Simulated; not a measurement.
# CaB2Co2, r2SCAN0: a self-consistent calculation at fixed positions

Program: an electronic-structure code (development build), plane waves with its own PAW datasets. The cell is a known structure type with other elements put in, then strained and with its atoms displaced. It was generated, and needn't be a real material.

## Input

Lengths are in Å, energies in eV and positions fractional. Keys for the starting density, mixing and convergence are left out.

```yaml
crystal:
  lattice:
    - [0.051344, 3.497746, -0.000755]
    - [3.400679, 0.051344, 0.006072]
    - [1.717906, 1.775553, -4.572177]
  atoms:
    - { symbol: Ca, position: [0.012648, 0.006878, 0.960556] }
    - { symbol: B, position: [0.418058, 0.414394, 0.211968] }
    - { symbol: B, position: [0.615487, 0.611981, 0.776596] }
    - { symbol: Co, position: [0.720528, 0.329792, 0.499872] }
    - { symbol: Co, position: [0.147681, 0.747232, 0.508315] }
kpoints:
  mp_grid: { grid: [3, 4, 2], shift: [0, 0, 0] }
magnetization:
  spin_polarized: false
scf:
  occupations: { method: fermi_dirac }
hamiltonian:
  pseudopotentials: { kind: paw }
  xc: r2scan0
basis:
  ecutwfc: 500
```

## Result

The hybrid ran on the mesh above. Its free energy and density were then corrected to a 6×6×4 mesh, by adding the change that an r2SCAN run showed between the two meshes.

- Free energy: -12389.0484 eV per cell, -2477.8097 eV per atom (its zero depends on the PAW datasets)
- Valence electrons: 50
- k-points at the start of the run: 14
- Spin: not polarised

Electrons near each atom are the smooth valence density's integral over a sphere (radii in Å: Ca 1.40, B 1.15, Co 1.39). The spheres may overlap, only waves up to 11 Å⁻¹ are summed, and the values aren't ionic charges.

| Atom | Electrons |
|---|---|
| Ca 1 | 8.86 |
| B 2 | 2.77 |
| B 3 | 3.14 |
| Co 4 | 17.51 |
| Co 5 | 17.52 |

Long-wave Fourier components of the smooth valence density, as its integral over the cell times exp(-iG·r), in electrons:

| h k l | d, Å | Re | Im |
|---|---|---|---|
| 0 0 1 | 4.575 | -21.5 | 2.66 |
| 1 0 1 | 3.267 | -1.21 | -0.83 |
| 1 0 0 | 3.266 | 9.03 | 2.24 |
| 0 1 0 | 3.190 | -3.03 | 1.57 |
| 0 1 1 | 3.183 | 9.46 | -0.32 |
| 1 1 1 | 2.474 | -13.5 | -2.70 |
| 1 -1 0 | 2.402 | -11.2 | -13.8 |
| 1 0 2 | 2.299 | 8.26 | 2.97 |
| 1 0 -1 | 2.298 | -0.21 | -3.81 |
| 0 0 2 | 2.287 | 23.6 | 0.78 |
| 0 1 -1 | 2.274 | 10.6 | -2.51 |
| 0 1 2 | 2.266 | 0.43 | 3.11 |
| 1 1 0 | 2.179 | 22.3 | 2.56 |
| 1 1 2 | 2.175 | 22.3 | 3.70 |

This state isn't known to be the ground state.
